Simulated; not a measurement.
# RbSiH4, r2SCAN: a self-consistent calculation at fixed positions

Program: an electronic-structure code (development build), plane waves with its own PAW datasets. The cell is disordered. It was generated, and needn't be a real material.

## Input

Lengths are in Å, energies in eV and positions fractional. Keys for the starting density, mixing and convergence are left out.

```yaml
crystal:
  lattice:
    - [4.407449, 0.213177, 0.732072]
    - [0.735022, 3.739591, 1.102029]
    - [0.92578, 0.291931, 4.230945]
  atoms:
    - { symbol: Rb, position: [0.954202, 0.806802, 0.889654] }
    - { symbol: Si, position: [0.451522, 0.380097, 0.448508] }
    - { symbol: H, position: [0.730523, 0.990021, 0.411632] }
    - { symbol: H, position: [0.531743, 0.777765, 0.56039] }
    - { symbol: H, position: [0.655639, 0.461251, 0.684584] }
    - { symbol: H, position: [0.034665, 0.442332, 0.50732] }
kpoints:
  mp_grid: { grid: [5, 5, 5], shift: [0.5, 0.5, 0.5] }
magnetization:
  spin_polarized: false
scf:
  occupations: { method: fermi_dirac }
  lower_state_search: "off"
hamiltonian:
  pseudopotentials: { kind: paw }
  xc: r2scan
basis:
  ecutwfc: 500
```

## Result

- Free energy: -3976.4670 eV per cell, -662.7445 eV per atom (its zero depends on the PAW datasets)
- Energy extrapolated to zero smearing: -3976.4432 eV per cell
- Valence electrons: 17
- k-points at the start of the run: 63
- Spin: not polarised

Electrons near each atom are the smooth valence density's integral over a sphere (radii in Å: Rb 1.40, Si 1.40, H 0.66). The spheres may overlap, only waves up to 11 Å⁻¹ are summed, and the values aren't ionic charges.

| Atom | Electrons |
|---|---|
| Rb 1 | 7.63 |
| Si 2 | 3.36 |
| H 3 | 0.66 |
| H 4 | 0.63 |
| H 5 | 0.63 |
| H 6 | 0.65 |

Long-wave Fourier components of the smooth valence density, as its integral over the cell times exp(-iG·r), in electrons:

| h k l | d, Å | Re | Im |
|---|---|---|---|
| 1 0 0 | 4.100 | 3.03 | 2.48 |
| 0 0 1 | 3.837 | 0.07 | 3.49 |
| 0 1 0 | 3.635 | -0.01 | 4.01 |
| 1 0 1 | 3.355 | 3.70 | 3.45 |
| 0 1 1 | 3.163 | -0.64 | 4.03 |
| 1 1 1 | 3.162 | -1.06 | 3.05 |
| 1 1 0 | 2.958 | 0.32 | 4.40 |
| 1 -1 0 | 2.532 | 2.05 | -1.80 |
| 1 0 -1 | 2.454 | 3.38 | -1.48 |
| 0 1 -1 | 2.311 | 2.76 | 1.89 |
| 1 -1 -1 | 2.138 | -0.35 | -3.34 |
| 2 1 1 | 2.137 | -1.68 | 1.44 |
| 1 1 2 | 2.125 | -4.03 | 0.57 |
| 2 0 1 | 2.091 | 0.56 | 2.89 |

This state isn't known to be the ground state.
